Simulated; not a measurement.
# SnB2O6Mg, PBE: a self-consistent calculation at fixed positions

Program: an electronic-structure code (development build), plane waves with its own PAW datasets. The cell is strained, with displaced atoms. It was generated, and needn't be a real material.

## Input

Lengths are in Å, energies in eV and positions fractional. Keys for the starting density, mixing and convergence are left out.

```yaml
crystal:
  lattice:
    - [2.290866, 4.006914, -0.058419]
    - [-2.361338, 4.0476, -0.088083]
    - [-2.306483, 1.27333, 4.925933]
  atoms:
    - { symbol: Sn, position: [0.502463, 0.000267, 0.495779] }
    - { symbol: B, position: [0.272118, 0.465115, 0.813037] }
    - { symbol: B, position: [0.729834, 0.528991, 0.194828] }
    - { symbol: O, position: [0.532119, 0.242349, 0.739606] }
    - { symbol: O, position: [0.217617, 0.803517, 0.727819] }
    - { symbol: O, position: [0.97795, 0.50573, 0.73017] }
    - { symbol: O, position: [0.469493, 0.758706, 0.258544] }
    - { symbol: O, position: [0.766226, 0.21612, 0.26707] }
    - { symbol: O, position: [0.014471, 0.497764, 0.265585] }
    - { symbol: Mg, position: [0.002215, 0.995628, 0.998713] }
kpoints:
  mp_grid: { grid: [5, 5, 4], shift: [0.0, 0.0, 0.0] }
magnetization:
  spin_polarized: false
scf:
  occupations: { method: cold, width: 0.0516 }
  lower_state_search: "off"
hamiltonian:
  pseudopotentials: { kind: paw }
  xc: pbe
basis:
  ecutwfc: 420
```

## Result

- Free energy: -11668.3696 eV per cell, -1166.8370 eV per atom (its zero depends on the PAW datasets)
- Energy extrapolated to zero smearing: -11668.3696 eV per cell
- Valence electrons: 66
- k-points at the start of the run: 51
- Spin: not polarised

Electrons near each atom are the smooth valence density's integral over a sphere (radii in Å: Sn 1.40, B 1.15, O 0.95, Mg 1.40). The spheres may overlap, only waves up to 11 Å⁻¹ are summed, and the values aren't ionic charges.

| Atom | Electrons |
|---|---|
| Sn 1 | 12.42 |
| B 2 | 5.89 |
| B 3 | 6.51 |
| O 4 | 5.95 |
| O 5 | 5.93 |
| O 6 | 5.96 |
| O 7 | 5.98 |
| O 8 | 6.01 |
| O 9 | 6.00 |
| Mg 10 | 9.51 |

Long-wave Fourier components of the smooth valence density, as the integral over the cell of the density times exp(-iG·r), in electrons:

| h k l | d, Å | Re | Im |
|---|---|---|---|
| 0 0 1 | 4.963 | -4.21 | -0.29 |
| 1 1 0 | 3.921 | -0.48 | -0.01 |
| 0 1 1 | 3.886 | -1.28 | 0.55 |
| 1 0 0 | 3.854 | -0.42 | 0.42 |
| 0 1 0 | 3.607 | 7.09 | 0.09 |
| 1 0 -1 | 3.533 | 6.43 | -0.96 |
| 1 1 1 | 3.488 | 5.88 | 0.36 |
| 1 1 -1 | 2.783 | 22.8 | -0.29 |
| 1 0 1 | 2.714 | 21.0 | 0.47 |
| 0 1 2 | 2.704 | 22.5 | 0.77 |
| 0 0 2 | 2.481 | -11.3 | -0.01 |
| 0 1 -1 | 2.434 | -0.57 | -0.25 |
| 1 0 -2 | 2.396 | -0.61 | 0.11 |
| 1 1 2 | 2.353 | -1.51 | 0.14 |

This state isn't known to be the ground state.
